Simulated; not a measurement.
# Sc2Hg2, HSE06 with spin-orbit coupling: a self-consistent calculation at fixed positions

Program: an electronic-structure code (development build), plane waves with its own PAW datasets. The cell is strained, with displaced atoms. It was generated, and needn't be a real material.

## Input

Lengths are in Å, energies in eV and positions fractional. Keys for the starting density, mixing and convergence are left out.

```yaml
crystal:
  lattice:
    - [3.510284, 0.038232, -3.521515]
    - [0.000534, 3.550908, -0.037698]
    - [3.519473, -0.037164, 3.530704]
  atoms:
    - { symbol: Sc, position: [0.997096, 0.490688, 0.500895] }
    - { symbol: Sc, position: [0.476536, 0.468977, 0.002837] }
    - { symbol: Hg, position: [0.97829, 0.989153, 0.978623] }
    - { symbol: Hg, position: [0.469588, 0.973243, 0.509695] }
kpoints:
  mp_grid: { grid: [2, 3, 2], shift: [0, 0, 0] }
magnetization:
  noncollinear: true
  spin_orbit: true
scf:
  occupations: { method: fermi_dirac }
hamiltonian:
  pseudopotentials: { kind: paw_fr }
  xc: hse06
basis:
  ecutwfc: 420
```

## Result

The hybrid ran on the mesh above. Its free energy and density were then corrected to a 4×5×4 mesh, by adding the change that a PBE run showed between the two meshes.

- Free energy: -31937.8862 eV per cell, -7984.4715 eV per atom (its zero depends on the PAW datasets)
- Valence electrons: 62
- k-points at the start of the run: 8
- Spin: spinor wavefunctions, with every site's spin moment under 0.01 μB

Electrons near each atom are the smooth valence density's integral over a sphere (radii in Å: Sc 1.40, Hg 1.40). The spheres may overlap, only waves up to 11 Å⁻¹ are summed, and the values aren't ionic charges.

| Atom | Electrons |
|---|---|
| Sc 1 | 9.33 |
| Sc 2 | 9.32 |
| Hg 3 | 18.73 |
| Hg 4 | 18.73 |

Long-wave Fourier components of the smooth valence density, as its integral over the cell times exp(-iG·r), in electrons:

| h k l | d, Å | Re | Im |
|---|---|---|---|
| 0 0 1 | 4.985 | -0.12 | 3.17 |
| 1 0 0 | 4.972 | 0.24 | -2.02 |
| 0 1 0 | 3.550 | 14.1 | 1.55 |
| 1 0 -1 | 3.526 | 13.8 | 2.23 |
| 1 0 1 | 3.515 | 13.6 | 4.63 |
| 0 1 -1 | 2.912 | 0.41 | -4.44 |
| 1 1 0 | 2.910 | 0.19 | -0.24 |
| 0 1 1 | 2.872 | -0.09 | 0.36 |
| 1 -1 0 | 2.869 | -0.03 | 0.51 |
| 1 1 -1 | 2.529 | 30.4 | 7.34 |
| 1 1 1 | 2.498 | 29.9 | 8.55 |
| 1 -1 1 | 2.497 | 30.9 | 1.12 |
| 0 0 2 | 2.492 | 30.7 | 1.25 |
| 2 0 0 | 2.486 | 29.7 | 8.35 |

This state isn't known to be the ground state.
